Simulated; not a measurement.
# PrRb2SbO6, r2SCAN: a self-consistent calculation at fixed positions

Program: an electronic-structure code (development build), plane waves with its own PAW datasets. The cell is a known structure type with other elements put in, at an estimated volume. It was generated, and needn't be a real material.

## Input

Lengths are in Å, energies in eV and positions fractional. Keys for the starting density, mixing and convergence are left out.

```yaml
crystal:
  lattice:
    - [0.0, 4.309972, 4.309972]
    - [4.309972, 0.0, 4.309972]
    - [4.309972, 4.309972, 0.0]
  atoms:
    - { symbol: Pr, position: [0.5, 0.5, 0.5] }
    - { symbol: Rb, position: [0.25, 0.25, 0.25] }
    - { symbol: Rb, position: [0.75, 0.75, 0.75] }
    - { symbol: Sb, position: [0.0, 0.0, 0.0] }
    - { symbol: O, position: [0.765, 0.235, 0.235] }
    - { symbol: O, position: [0.235, 0.765, 0.235] }
    - { symbol: O, position: [0.235, 0.765, 0.765] }
    - { symbol: O, position: [0.765, 0.235, 0.765] }
    - { symbol: O, position: [0.235, 0.235, 0.765] }
    - { symbol: O, position: [0.765, 0.765, 0.235] }
kpoints:
  mp_grid: { grid: [4, 4, 4], shift: [0.0, 0.0, 0.0] }
magnetization:
  spin_polarized: false
scf:
  occupations: { method: fermi_dirac }
  lower_state_search: standard
hamiltonian:
  pseudopotentials: { kind: paw }
  xc: r2scan
basis:
  ecutwfc: 500
```

## Result

- Free energy: -23420.3281 eV per cell, -2342.0328 eV per atom (its zero depends on the PAW datasets)
- Energy extrapolated to zero smearing: -23420.2828 eV per cell
- Valence electrons: 82
- k-points at the start of the run: 8
- Spin: not polarised

Electrons near each atom are the smooth valence density's integral over a sphere (radii in Å: Pr 1.40, Rb 1.40, Sb 1.40, O 0.95). The spheres may overlap, only waves up to 11 Å⁻¹ are summed, and the values aren't ionic charges.

| Atom | Electrons |
|---|---|
| Pr 1 | 10.39 |
| Rb 2 | 7.50 |
| Rb 3 | 7.50 |
| Sb 4 | 13.59 |
| O 5 | 5.66 |
| O 6 | 5.66 |
| O 7 | 5.66 |
| O 8 | 5.66 |
| O 9 | 5.66 |
| O 10 | 5.66 |

Long-wave Fourier components of the smooth valence density, as its integral over the cell times exp(-iG·r), in electrons:

| h k l | d, Å | Re | Im |
|---|---|---|---|
| 0 0 1 | 4.977 | 5.77 | 0.00 |
| 0 1 0 | 4.977 | 5.77 | 0.00 |
| 1 0 0 | 4.977 | 5.77 | 0.00 |
| 1 1 1 | 4.977 | 5.77 | 0.00 |
| 0 1 1 | 4.310 | 17.9 | 0.00 |
| 1 0 1 | 4.310 | 17.9 | 0.00 |
| 1 1 0 | 4.310 | 17.9 | 0.00 |
| 1 2 1 | 3.048 | 14.0 | 0.00 |
| 2 1 1 | 3.048 | 14.0 | 0.00 |
| 0 1 -1 | 3.048 | 14.0 | 0.00 |
| 1 0 -1 | 3.048 | 14.0 | 0.00 |
| 1 1 2 | 3.048 | 14.0 | 0.00 |
| 1 -1 0 | 3.048 | 14.0 | 0.00 |
| 0 1 2 | 2.599 | 2.66 | 0.00 |

This state isn't known to be the ground state.
